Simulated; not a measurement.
# NDy, a composed functional: a self-consistent calculation at fixed positions

Program: an electronic-structure code (development build), plane waves with its own PAW datasets. The cell is a known structure type with other elements put in, at an estimated volume. It was generated, and needn't be a real material.

## Input

Lengths are in Å, energies in eV and positions fractional. Keys for the starting density, mixing and convergence are left out.

```yaml
crystal:
  lattice:
    - [0.0, 2.532501, 2.532501]
    - [2.532501, 0.0, 2.532501]
    - [2.532501, 2.532501, 0.0]
  atoms:
    - { symbol: "N", position: [0.5, 0.5, 0.5] }
    - { symbol: Dy, position: [0.0, 0.0, 0.0], spin: 5.0 }
kpoints:
  mp_grid: { grid: [4, 4, 4], shift: [0, 0, 0] }
magnetization:
  spin_polarized: true
scf:
  occupations: { method: methfessel_paxton, width: 0.0287 }
hamiltonian:
  pseudopotentials: { kind: paw }
  xc:
    exchange: pbe
    correlation: pbe
    exx: { coeff: 0.406, omega: 0.174 }
basis:
  ecutwfc: 420
```

## Result

The hybrid ran on the mesh above. Its free energy and density were then corrected to a 6×6×6 mesh, by adding the change that a PBE run showed between the two meshes.

- Free energy: -10994.6187 eV per cell, -5497.3094 eV per atom (its zero depends on the PAW datasets)
- Valence electrons: 25
- Spin: collinear
- Total spin moment of the cell: about 5.0 μB

Electrons near each atom are the smooth valence density's integral over a sphere (radii in Å: N 1.02, Dy 1.40). The spheres may overlap, only waves up to 11 Å⁻¹ are summed, and the values aren't ionic charges. The spin moments are the program's own, from other spheres that don't overlap.

| Atom | Electrons | Spin moment, μB |
|---|---|---|
| N 1 | 4.81 | -0.06 |
| Dy 2 | 17.65 | 5.00 |

Long-wave Fourier components of the smooth valence density, as its integral over the cell times exp(-iG·r), in electrons:

| h k l | d, Å | Re | Im |
|---|---|---|---|
| 0 0 1 | 2.924 | 8.78 | 0.00 |
| 0 1 0 | 2.924 | 8.82 | 0.00 |
| 1 0 0 | 2.924 | 8.78 | 0.00 |
| 1 1 1 | 2.924 | 8.78 | 0.00 |
| 0 1 1 | 2.533 | 13.9 | 0.00 |
| 1 0 1 | 2.533 | 13.9 | 0.00 |
| 1 1 0 | 2.533 | 13.9 | 0.00 |
| 1 2 1 | 1.791 | 8.89 | 0.00 |
| 2 1 1 | 1.791 | 8.87 | 0.00 |
| 0 1 -1 | 1.791 | 8.89 | 0.00 |
| 1 0 -1 | 1.791 | 8.87 | 0.00 |
| 1 1 2 | 1.791 | 8.87 | 0.00 |
| 1 -1 0 | 1.791 | 8.89 | 0.00 |
| 0 1 2 | 1.527 | 4.66 | 0.00 |

This state isn't known to be the ground state. An open f shell has many self-consistent states, and a run often ends in a higher one.
